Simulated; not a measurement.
# Pd2SmAl3, PBE: a self-consistent calculation at fixed positions

Program: an electronic-structure code (development build), plane waves with its own PAW datasets. The cell is strained, with displaced atoms. It was generated, and needn't be a real material.

## Input

Lengths are in Å, energies in eV and positions fractional. Keys for the starting density, mixing and convergence are left out.

```yaml
crystal:
  lattice:
    - [2.706242, 4.721133, -0.003275]
    - [-2.723932, 4.731347, -0.043235]
    - [0.031003, -0.020834, 4.253442]
  atoms:
    - { symbol: Pd, position: [0.344202, 0.359166, 0.958102] }
    - { symbol: Pd, position: [0.659496, 0.62964, 0.994218] }
    - { symbol: Sm, position: [0.020791, 0.017643, 0.004479] }
    - { symbol: Al, position: [0.501003, 0.507945, 0.507148] }
    - { symbol: Al, position: [0.524737, 0.986859, 0.499342] }
    - { symbol: Al, position: [0.989364, 0.511154, 0.550362] }
kpoints:
  mp_grid: { grid: [4, 4, 4], shift: [0.0, 0.5, 0.0] }
magnetization:
  spin_polarized: false
scf:
  occupations: { method: fermi_dirac }
  lower_state_search: "off"
hamiltonian:
  pseudopotentials: { kind: paw }
  xc: pbe
basis:
  ecutwfc: 420
```

## Result

- Free energy: -23802.3723 eV per cell, -3967.0621 eV per atom (its zero depends on the PAW datasets)
- Energy extrapolated to zero smearing: -23801.9495 eV per cell
- Valence electrons: 61
- k-points at the start of the run: 32
- Spin: not polarised

Electrons near each atom are the smooth valence density's integral over a sphere (radii in Å: Pd 1.40, Sm 1.40, Al 1.40). The spheres may overlap, only waves up to 11 Å⁻¹ are summed, and the values aren't ionic charges.

| Atom | Electrons |
|---|---|
| Pd 1 | 17.50 |
| Pd 2 | 17.54 |
| Sm 3 | 13.68 |
| Al 4 | 2.45 |
| Al 5 | 2.19 |
| Al 6 | 2.35 |

Long-wave Fourier components of the smooth valence density, as its integral over the cell times exp(-iG·r), in electrons:

| h k l | d, Å | Re | Im |
|---|---|---|---|
| 1 1 0 | 4.726 | 2.15 | -3.04 |
| 0 1 0 | 4.716 | -9.38 | -1.70 |
| 1 0 0 | 4.701 | -6.04 | -1.01 |
| 0 0 1 | 4.253 | 35.6 | 4.48 |
| 0 1 -1 | 3.186 | -8.25 | 1.45 |
| 1 1 -1 | 3.177 | 5.79 | -1.27 |
| 1 0 1 | 3.166 | -1.17 | -2.95 |
| 1 1 1 | 3.146 | 0.37 | -4.16 |
| 1 0 -1 | 3.142 | -5.62 | 1.25 |
| 0 1 1 | 3.131 | -4.03 | -4.19 |
| 1 2 0 | 2.729 | 26.3 | -1.56 |
| 2 1 0 | 2.721 | 27.3 | -2.65 |
| 1 -1 0 | 2.715 | 28.6 | -1.10 |
| 2 2 0 | 2.363 | -9.87 | -3.83 |

This state isn't known to be the ground state.
